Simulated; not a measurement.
# MgCo2Be2, a composed functional: a self-consistent calculation at fixed positions

Program: an electronic-structure code (development build), plane waves with its own PAW datasets. The cell is a known structure type with other elements put in, at an estimated volume. It was generated, and needn't be a real material.

## Input

Lengths are in Å, energies in eV and positions fractional. Keys for the starting density, mixing and convergence are left out.

```yaml
crystal:
  lattice:
    - [1.518105, 2.62943, 0.0]
    - [-1.518105, 2.62943, 0.0]
    - [0.0, 0.0, 5.227299]
  atoms:
    - { symbol: Mg, position: [0.0, 0.0, 0.0] }
    - { symbol: Co, position: [0.33333, 0.33334, 0.2759] }
    - { symbol: Co, position: [0.66667, 0.66666, 0.7241] }
    - { symbol: Be, position: [0.33333, 0.33334, 0.622] }
    - { symbol: Be, position: [0.66667, 0.66666, 0.378] }
kpoints:
  mp_grid: { grid: [7, 7, 4], shift: [0.0, 0.0, 0.5] }
magnetization:
  spin_polarized: false
scf:
  occupations: { method: fermi_dirac }
  lower_state_search: "off"
hamiltonian:
  pseudopotentials: { kind: paw }
  xc: { exchange: rpbe, correlation: pbe }
basis:
  ecutwfc: 420
```

## Result

- Free energy: -12368.1880 eV per cell, -2473.6376 eV per atom (its zero depends on the PAW datasets)
- Energy extrapolated to zero smearing: -12368.1605 eV per cell
- Valence electrons: 48
- k-points at the start of the run: 24
- Spin: not polarised

Electrons near each atom are the smooth valence density's integral over a sphere (radii in Å: Mg 1.40, Co 1.39, Be 1.31). The spheres may overlap, only waves up to 11 Å⁻¹ are summed, and the values aren't ionic charges.

| Atom | Electrons |
|---|---|
| Mg 1 | 10.14 |
| Co 2 | 17.73 |
| Co 3 | 17.73 |
| Be 4 | 4.69 |
| Be 5 | 4.69 |

Long-wave Fourier components of the smooth valence density, as its integral over the cell times exp(-iG·r), in electrons:

| h k l | d, Å | Re | Im |
|---|---|---|---|
| 0 0 1 | 5.227 | 1.64 | 0.00 |
| 0 1 0 | 2.629 | -5.58 | 0.00 |
| 1 0 0 | 2.629 | -5.58 | 0.00 |
| 1 1 0 | 2.629 | -5.58 | 0.00 |
| 0 0 2 | 2.614 | -15.5 | 0.00 |
| 0 1 1 | 2.349 | -9.99 | 0.00 |
| 0 1 -1 | 2.349 | 26.6 | 0.00 |
| 1 0 1 | 2.349 | -9.99 | 0.00 |
| 1 0 -1 | 2.349 | 26.6 | 0.00 |
| 1 1 1 | 2.349 | 26.6 | 0.00 |
| 1 1 -1 | 2.349 | -9.99 | 0.00 |
| 0 1 2 | 1.854 | 18.9 | 0.00 |
| 0 1 -2 | 1.854 | 8.95 | 0.00 |
| 1 0 2 | 1.854 | 18.9 | 0.00 |

This state isn't known to be the ground state.
